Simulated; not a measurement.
# Tl, PBE: a self-consistent calculation at fixed positions

Program: an electronic-structure code (development build), plane waves with its own PAW datasets. The system is an isolated atom, molecule or cluster in a periodic box.

## Input

Lengths are in Å, energies in eV and positions fractional. Keys for the starting density, mixing and convergence are left out.

```yaml
crystal:
  lattice:
    - [8.731494, 0.0, 0.0]
    - [0.0, 8.731494, 0.0]
    - [0.0, 0.0, 8.731494]
  atoms:
    - { symbol: Tl, position: [0.5, 0.5, 0.5], spin: 2.0 }
kpoints:
  mp_grid: { grid: [1, 1, 1], shift: [0.0, 0.0, 0.0] }
magnetization:
  spin_polarized: true
scf:
  occupations: { method: fermi_dirac }
hamiltonian:
  pseudopotentials: { kind: paw }
  xc: pbe
basis:
  ecutwfc: 420
total_charge: 1
```

## Result

- Free energy: -11439.5390 eV per cell, -11439.5390 eV per atom (its zero depends on the PAW datasets)
- Energy extrapolated to zero smearing: -11439.5390 eV per cell
- Valence electrons: 12
- k-points at the start of the run: 1
- Spin: collinear, with every site's spin moment under 0.01 μB

Electrons near each atom are the smooth valence density's integral over a sphere (radii in Å: Tl 1.40). The spheres may overlap, only waves up to 11 Å⁻¹ are summed, and the values aren't ionic charges.

| Atom | Electrons |
|---|---|
| Tl 1 | 11.00 |

Long-wave Fourier components of the smooth valence density, as its integral over the cell times exp(-iG·r), in electrons:

| h k l | d, Å | Re | Im |
|---|---|---|---|
| 0 0 1 | 8.732 | -11.2 | 0.00 |
| 0 1 0 | 8.732 | -11.2 | 0.00 |
| 1 0 0 | 8.732 | -11.2 | 0.00 |
| 0 1 1 | 6.174 | 10.5 | 0.00 |
| 0 1 -1 | 6.174 | 10.5 | 0.00 |
| 1 0 1 | 6.174 | 10.5 | 0.00 |
| 1 0 -1 | 6.174 | 10.5 | 0.00 |
| 1 1 0 | 6.174 | 10.5 | 0.00 |
| 1 -1 0 | 6.174 | 10.5 | 0.00 |
| 1 1 1 | 5.041 | -9.81 | 0.00 |
| 1 1 -1 | 5.041 | -9.81 | 0.00 |
| 1 -1 1 | 5.041 | -9.81 | 0.00 |
| 1 -1 -1 | 5.041 | -9.81 | 0.00 |
| 0 0 2 | 4.366 | 9.19 | 0.00 |

This state isn't known to be the ground state.
